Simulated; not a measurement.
# Tl4I4S4, r2SCAN: a self-consistent calculation at fixed positions

Program: an electronic-structure code (development build), plane waves with its own PAW datasets. The cell is a known structure type with other elements put in, then strained and with its atoms displaced. It was generated, and needn't be a real material.

## Input

Lengths are in Å, energies in eV and positions fractional. Keys for the starting density, mixing and convergence are left out.

```yaml
crystal:
  lattice:
    - [8.185267, -0.217912, -0.035394]
    - [-0.261442, 10.106736, 0.354145]
    - [-0.01732, 0.144449, 4.148424]
  atoms:
    - { symbol: Tl, position: [0.143509, 0.126717, 0.26214] }
    - { symbol: Tl, position: [0.873057, 0.874199, 0.754315] }
    - { symbol: Tl, position: [0.610886, 0.37107, 0.255702] }
    - { symbol: Tl, position: [0.373603, 0.626046, 0.757438] }
    - { symbol: I, position: [0.479458, 0.8198, 0.231792] }
    - { symbol: I, position: [0.520785, 0.172839, 0.751003] }
    - { symbol: I, position: [0.97604, 0.682972, 0.232143] }
    - { symbol: I, position: [0.022437, 0.315322, 0.750803] }
    - { symbol: S, position: [0.83423, 0.036901, 0.251062] }
    - { symbol: S, position: [0.178085, 0.956169, 0.729742] }
    - { symbol: S, position: [0.309209, 0.463693, 0.242206] }
    - { symbol: S, position: [0.667202, 0.538341, 0.75737] }
kpoints:
  mp_grid: { grid: [3, 2, 4], shift: [0.0, 0.0, 0.0] }
magnetization:
  spin_polarized: false
scf:
  occupations: { method: cold, width: 0.1454 }
  lower_state_search: "off"
hamiltonian:
  pseudopotentials: { kind: paw }
  xc: r2scan
basis:
  ecutwfc: 500
```

## Result

- Free energy: -79569.4694 eV per cell, -6630.7891 eV per atom (its zero depends on the PAW datasets)
- Energy extrapolated to zero smearing: -79569.4780 eV per cell
- Valence electrons: 144
- k-points at the start of the run: 14
- Spin: not polarised

Electrons near each atom are the smooth valence density's integral over a sphere (radii in Å: Tl 1.40, I 1.40, S 1.32). The spheres may overlap, only waves up to 11 Å⁻¹ are summed, and the values aren't ionic charges.

| Atom | Electrons |
|---|---|
| Tl 1 | 11.20 |
| Tl 2 | 11.23 |
| Tl 3 | 11.21 |
| Tl 4 | 11.23 |
| I 5 | 15.08 |
| I 6 | 15.08 |
| I 7 | 15.08 |
| I 8 | 15.06 |
| S 9 | 5.22 |
| S 10 | 5.24 |
| S 11 | 5.22 |
| S 12 | 5.22 |

Long-wave Fourier components of the smooth valence density, as its integral over the cell times exp(-iG·r), in electrons:

| h k l | d, Å | Re | Im |
|---|---|---|---|
| 0 1 0 | 10.078 | 1.42 | 0.38 |
| 1 0 0 | 8.177 | -1.34 | -2.00 |
| 1 -1 0 | 6.518 | 6.64 | -0.27 |
| 1 1 0 | 6.194 | 3.60 | 0.98 |
| 0 2 0 | 5.039 | -20.2 | -0.74 |
| 1 -2 0 | 4.393 | 12.8 | -1.27 |
| 1 2 0 | 4.193 | -15.0 | 0.62 |
| 0 0 1 | 4.141 | 2.51 | 0.13 |
| 2 0 0 | 4.088 | 38.3 | 0.19 |
| 0 1 1 | 3.927 | 14.8 | 3.93 |
| 2 -1 0 | 3.859 | 32.5 | 0.54 |
| 0 1 -1 | 3.740 | -17.0 | 2.84 |
| 2 1 0 | 3.722 | -33.6 | 0.84 |
| 1 0 -1 | 3.703 | 0.33 | 0.08 |

This state isn't known to be the ground state.
